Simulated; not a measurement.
# Li3In2, a composed functional: a self-consistent calculation at fixed positions

Program: an electronic-structure code (development build), plane waves with its own PAW datasets. The cell is a slab in vacuum. It was generated, and needn't be a real material.

## Input

Lengths are in Å, energies in eV and positions fractional. Keys for the starting density, mixing and convergence are left out.

```yaml
crystal:
  lattice:
    - [4.737392, 0.0, 0.0]
    - [2.575067, 4.425735, 0.0]
    - [0.0, 0.0, 13.384323]
  atoms:
    - { symbol: Li, position: [0.143529, 0.11474, 0.195243] }
    - { symbol: Li, position: [0.844621, 0.831225, 0.256351] }
    - { symbol: Li, position: [0.497074, 0.549946, 0.132273] }
    - { symbol: In, position: [0.449664, 0.457321, 0.338155] }
    - { symbol: In, position: [0.842958, 0.864107, 0.041072] }
kpoints:
  mp_grid: { grid: [5, 4, 1], shift: [0.5, 0.5, 0.0] }
magnetization:
  spin_polarized: false
scf:
  occupations: { method: fermi_dirac }
  lower_state_search: "off"
hamiltonian:
  pseudopotentials: { kind: paw }
  xc: { exchange: rpw86, correlation: lyp }
basis:
  ecutwfc: 420
```

## Result

- Free energy: -11903.0947 eV per cell, -2380.6189 eV per atom (its zero depends on the PAW datasets)
- Energy extrapolated to zero smearing: -11903.0307 eV per cell
- Valence electrons: 35
- k-points at the start of the run: 10
- Spin: not polarised

Electrons near each atom are the smooth valence density's integral over a sphere (radii in Å: Li 1.40, In 1.40). The spheres may overlap, only waves up to 11 Å⁻¹ are summed, and the values aren't ionic charges.

| Atom | Electrons |
|---|---|
| Li 1 | 2.51 |
| Li 2 | 2.60 |
| Li 3 | 2.57 |
| In 4 | 11.35 |
| In 5 | 11.33 |

Long-wave Fourier components of the smooth valence density, as its integral over the cell times exp(-iG·r), in electrons:

| h k l | d, Å | Re | Im |
|---|---|---|---|
| 0 0 1 | 13.384 | 8.33 | -21.6 |
| 0 0 2 | 6.692 | -0.04 | 0.53 |
| 0 0 3 | 4.461 | 13.3 | -5.66 |
| 0 1 0 | 4.426 | -2.34 | 5.98 |
| 1 1 0 | 4.256 | 6.48 | 13.7 |
| 0 1 1 | 4.202 | 10.8 | 13.3 |
| 0 1 -1 | 4.202 | 9.25 | 3.06 |
| 1 0 0 | 4.095 | -3.34 | 4.94 |
| 1 1 1 | 4.056 | 1.03 | -1.72 |
| 1 1 -1 | 4.056 | -11.3 | 11.3 |
| 1 0 1 | 3.916 | 8.12 | 13.5 |
| 1 0 -1 | 3.916 | 8.76 | 2.99 |
| 0 1 2 | 3.692 | 11.9 | -3.45 |
| 0 1 -2 | 3.692 | 1.82 | 15.5 |

This state isn't known to be the ground state.
